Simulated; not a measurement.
# Ta4Te4Se4In, RPBE: a self-consistent calculation at fixed positions

Program: an electronic-structure code (development build), plane waves with its own PAW datasets. The cell is a known structure type with other elements put in, at an estimated volume. It was generated, and needn't be a real material.

## Input

Lengths are in Å, energies in eV and positions fractional. Keys for the starting density, mixing and convergence are left out.

```yaml
crystal:
  lattice:
    - [0.0, 5.433062, 5.433062]
    - [5.433062, 0.0, 5.433062]
    - [5.433062, 5.433062, 0.0]
  atoms:
    - { symbol: Ta, position: [0.5985, 0.5985, 0.5985] }
    - { symbol: Ta, position: [0.2045, 0.5985, 0.5985] }
    - { symbol: Ta, position: [0.5985, 0.5985, 0.2045] }
    - { symbol: Ta, position: [0.5985, 0.2045, 0.5985] }
    - { symbol: Te, position: [0.86367, 0.86367, 0.86367] }
    - { symbol: Te, position: [0.40899, 0.86367, 0.86367] }
    - { symbol: Te, position: [0.86367, 0.86367, 0.40899] }
    - { symbol: Te, position: [0.86367, 0.40899, 0.86367] }
    - { symbol: Se, position: [0.36673, 0.36673, 0.36673] }
    - { symbol: Se, position: [0.89981, 0.36673, 0.36673] }
    - { symbol: Se, position: [0.36673, 0.36673, 0.89981] }
    - { symbol: Se, position: [0.36673, 0.89981, 0.36673] }
    - { symbol: In, position: [0.0, 0.0, 0.0] }
kpoints:
  mp_grid: { grid: [3, 3, 3], shift: [0.0, 0.0, 0.0] }
magnetization:
  spin_polarized: false
scf:
  occupations: { method: fermi_dirac, width: 0.0726 }
  lower_state_search: "off"
hamiltonian:
  pseudopotentials: { kind: paw }
  xc: rpbe
basis:
  ecutwfc: 420
```

## Result

- Free energy: -95247.2805 eV per cell, -7326.7139 eV per atom (its zero depends on the PAW datasets)
- Energy extrapolated to zero smearing: -95247.2088 eV per cell
- Valence electrons: 193
- k-points at the start of the run: 4
- Spin: not polarised

Electrons near each atom are the smooth valence density's integral over a sphere (radii in Å: Ta 1.40, Te 1.40, Se 1.40, In 1.40). The spheres may overlap, only waves up to 11 Å⁻¹ are summed, and the values aren't ionic charges.

| Atom | Electrons |
|---|---|
| Ta 1 | 11.23 |
| Ta 2 | 11.23 |
| Ta 3 | 11.23 |
| Ta 4 | 11.23 |
| Te 5 | 14.33 |
| Te 6 | 14.33 |
| Te 7 | 14.33 |
| Te 8 | 14.33 |
| Se 9 | 15.18 |
| Se 10 | 15.18 |
| Se 11 | 15.18 |
| Se 12 | 15.18 |
| In 13 | 11.85 |

Long-wave Fourier components of the smooth valence density, as its integral over the cell times exp(-iG·r), in electrons:

| h k l | d, Å | Re | Im |
|---|---|---|---|
| 0 0 1 | 6.274 | -14.1 | 8.70 |
| 0 1 0 | 6.274 | -14.1 | 8.70 |
| 1 0 0 | 6.274 | -14.1 | 8.70 |
| 1 1 1 | 6.274 | -14.1 | -8.70 |
| 0 1 1 | 5.433 | 10.8 | 0.00 |
| 1 0 1 | 5.433 | 10.8 | 0.00 |
| 1 1 0 | 5.433 | 10.8 | 0.00 |
| 0 1 -1 | 3.842 | 14.0 | 0.00 |
| 1 0 -1 | 3.842 | 14.0 | 0.00 |
| 1 1 2 | 3.842 | 14.0 | 0.00 |
| 1 -1 0 | 3.842 | 14.0 | 0.00 |
| 1 2 1 | 3.842 | 14.0 | 0.00 |
| 2 1 1 | 3.842 | 14.0 | 0.00 |
| 0 1 2 | 3.276 | 15.5 | 6.89 |

This state isn't known to be the ground state.
